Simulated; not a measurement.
# Nb2O12Ba4Tb2, a composed functional: a self-consistent calculation at fixed positions

Program: an electronic-structure code (development build), plane waves with its own PAW datasets. The cell is strained, with displaced atoms. It was generated, and needn't be a real material.

## Input

Lengths are in Å, energies in eV and positions fractional. Keys for the starting density, mixing and convergence are left out.

```yaml
crystal:
  lattice:
    - [-3.08213, 9.342936, 3.93241]
    - [6.024236, -0.091695, 0.095291]
    - [2.898741, 3.188942, -4.219766]
  atoms:
    - { symbol: Nb, position: [0.247834, 0.494099, 0.250928], spin: 1.0 }
    - { symbol: Nb, position: [0.750749, 0.501936, 0.749932], spin: 1.0 }
    - { symbol: O, position: [0.146049, 0.234272, 0.146929] }
    - { symbol: O, position: [0.643169, 0.242686, 0.635613] }
    - { symbol: O, position: [0.121996, 0.697821, 0.13114] }
    - { symbol: O, position: [0.622883, 0.705982, 0.629948] }
    - { symbol: O, position: [0.35281, 0.75782, 0.356278] }
    - { symbol: O, position: [0.854657, 0.770317, 0.842373] }
    - { symbol: O, position: [0.380374, 0.288634, 0.390169] }
    - { symbol: O, position: [0.875375, 0.28892, 0.885468] }
    - { symbol: Ba, position: [0.374369, 0.245578, 0.88006] }
    - { symbol: Ba, position: [0.875073, 0.245323, 0.371971] }
    - { symbol: Ba, position: [0.127038, 0.740342, 0.634237] }
    - { symbol: Ba, position: [0.624021, 0.746674, 0.127056] }
    - { symbol: O, position: [0.133969, 0.267903, 0.590784] }
    - { symbol: O, position: [0.637764, 0.281128, 0.092095] }
    - { symbol: O, position: [0.362443, 0.722154, 0.911469] }
    - { symbol: O, position: [0.866302, 0.729715, 0.408801] }
    - { symbol: Tb, position: [0.00376, 0.999431, 0.99725], spin: 6.0 }
    - { symbol: Tb, position: [0.500155, 0.001804, 0.500541], spin: 6.0 }
kpoints:
  mp_grid: { grid: [2, 4, 4], shift: [0.5, 0.0, 0.5] }
magnetization:
  spin_polarized: true
scf:
  occupations: { method: fermi_dirac, width: 0.0884 }
hamiltonian:
  pseudopotentials: { kind: paw }
  xc: { exchange: pbe, correlation: pbe }
basis:
  ecutwfc: 420
```

## Result

- Free energy: -59630.1697 eV per cell, -2981.5085 eV per atom (its zero depends on the PAW datasets)
- Energy extrapolated to zero smearing: -59630.1284 eV per cell
- Valence electrons: 176
- k-points at the start of the run: 16
- Spin: collinear
- Total spin moment of the cell: about 12.0 μB

Electrons near each atom are the smooth valence density's integral over a sphere (radii in Å: Nb 1.40, O 0.95, Ba 1.40, Tb 1.40). The spheres may overlap, only waves up to 11 Å⁻¹ are summed, and the values aren't ionic charges. The spin moments are the program's own, from other spheres that don't overlap.

| Atom | Electrons | Spin moment, μB |
|---|---|---|
| Nb 1 | 12.10 | 0.00 |
| Nb 2 | 12.06 | 0.00 |
| O 3 | 5.70 | 0.01 |
| O 4 | 5.68 | 0.01 |
| O 5 | 5.68 | 0.01 |
| O 6 | 5.67 | 0.01 |
| O 7 | 5.68 | 0.01 |
| O 8 | 5.70 | 0.01 |
| O 9 | 5.66 | 0.01 |
| O 10 | 5.66 | 0.01 |
| Ba 11 | 7.35 | 0.00 |
| Ba 12 | 7.36 | 0.00 |
| Ba 13 | 7.35 | 0.00 |
| Ba 14 | 7.35 | 0.00 |
| O 15 | 5.75 | 0.01 |
| O 16 | 5.74 | 0.01 |
| O 17 | 5.74 | 0.01 |
| O 18 | 5.73 | 0.01 |
| Tb 19 | 16.87 | 5.78 |
| Tb 20 | 16.89 | 5.81 |

Long-wave Fourier components of the smooth valence density, as its integral over the cell times exp(-iG·r), in electrons:

| h k l | d, Å | Re | Im |
|---|---|---|---|
| 1 0 0 | 9.813 | 0.18 | -0.48 |
| 1 -1 0 | 5.291 | 0.62 | -0.35 |
| 0 0 1 | 5.193 | -0.47 | 0.30 |
| 1 0 1 | 5.130 | 3.38 | -0.44 |
| 0 1 1 | 5.099 | -1.37 | 0.78 |
| 0 1 0 | 4.963 | 3.34 | -0.57 |
| 2 0 0 | 4.907 | 3.07 | -0.93 |
| 1 -1 -1 | 4.819 | 3.65 | -0.55 |
| 2 -1 0 | 4.402 | 45.0 | 1.23 |
| 1 1 1 | 4.278 | 44.6 | -1.64 |
| 1 0 -1 | 4.191 | 46.1 | -0.25 |
| 2 0 1 | 4.094 | -0.88 | -0.55 |
| 1 1 0 | 3.885 | 0.17 | 0.22 |
| 2 -1 -1 | 3.823 | -0.39 | -1.39 |

This state isn't known to be the ground state. An open f shell has many self-consistent states, and a run often ends in a higher one.
